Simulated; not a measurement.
# Eu2O2Cl2, PBE +U with spin-orbit coupling: a self-consistent calculation at fixed positions

Program: an electronic-structure code (development build), plane waves with its own PAW datasets. The cell is a known structure type with other elements put in, at an estimated volume. It was generated, and needn't be a real material.

## Input

Lengths are in Å, energies in eV and positions fractional. Keys for the starting density, mixing and convergence are left out.

```yaml
crystal:
  lattice:
    - [3.850395, 0.0, 0.0]
    - [0.0, 3.850395, 0.0]
    - [0.0, 0.0, 7.864658]
  atoms:
    - { symbol: Eu, position: [0.0, 0.5, 0.145] }
    - { symbol: Eu, position: [0.5, 0.0, 0.855] }
    - { symbol: O, position: [0.0, 0.0, 0.0] }
    - { symbol: O, position: [0.5, 0.5, 0.0] }
    - { symbol: Cl, position: [0.0, 0.5, 0.66] }
    - { symbol: Cl, position: [0.5, 0.0, 0.34] }
kpoints:
  mp_grid: { grid: [5, 5, 3], shift: [0.5, 0.5, 0.5] }
magnetization:
  noncollinear: true
  spin_orbit: true
scf:
  occupations: { method: methfessel_paxton, width: 0.0484 }
hamiltonian:
  pseudopotentials: { kind: paw_fr }
  xc: pbe
  hubbard:
    projectors: all-electron-ortho-atomic
    sites: [{ species: Eu, l: f, u_eff: 2.37 }]
total_charge: -1
basis:
  ecutwfc: 420
```

## Result

- Free energy: -20834.8789 eV per cell, -3472.4798 eV per atom (its zero depends on the PAW datasets)
- Energy extrapolated to zero smearing: -20834.8789 eV per cell
- Valence electrons: 61
- k-points at the start of the run: 12
- Spin: spinor wavefunctions, with every site's spin moment under 0.01 μB

Electrons near each atom are the smooth valence density's integral over a sphere (radii in Å: Eu 1.40, O 0.95, Cl 1.28). The spheres may overlap, only waves up to 11 Å⁻¹ are summed, and the values aren't ionic charges.

| Atom | Electrons |
|---|---|
| Eu 1 | 15.07 |
| Eu 2 | 15.07 |
| O 3 | 5.81 |
| O 4 | 5.81 |
| Cl 5 | 6.28 |
| Cl 6 | 6.28 |

Eigenvalues of the Hubbard occupation matrices (spin and orbital together):

- Eu 1 4f: 0.01 0.01 0.01 0.01 0.02 0.02 0.26 0.26 0.99 0.99 1.00 1.00 1.00 1.00
- Eu 2 4f: 0.01 0.01 0.01 0.01 0.02 0.02 0.26 0.26 0.99 0.99 1.00 1.00 1.00 1.00

Long-wave Fourier components of the smooth valence density, as its integral over the cell times exp(-iG·r), in electrons:

| h k l | d, Å | Re | Im |
|---|---|---|---|
| 0 0 1 | 7.865 | 23.6 | 0.00 |
| 0 0 2 | 3.932 | 0.54 | 0.00 |
| 0 1 1 | 3.458 | 0.00 | 9.97 |
| 0 1 -1 | 3.458 | 0.00 | -9.97 |
| 1 0 1 | 3.458 | 0.00 | -9.97 |
| 1 0 -1 | 3.458 | 0.00 | 9.97 |
| 0 1 2 | 2.751 | 0.00 | 23.0 |
| 0 1 -2 | 2.751 | 0.00 | -23.0 |
| 1 0 2 | 2.751 | 0.00 | -23.0 |
| 1 0 -2 | 2.751 | 0.00 | 23.0 |
| 1 1 0 | 2.723 | -15.1 | 0.00 |
| 1 -1 0 | 2.723 | -15.1 | 0.00 |
| 0 0 3 | 2.622 | -1.91 | 0.00 |
| 1 1 1 | 2.573 | 0.89 | 0.00 |

A later search on this cell and these settings reached a state 1891 meV per atom lower, so the state above isn't the ground state.
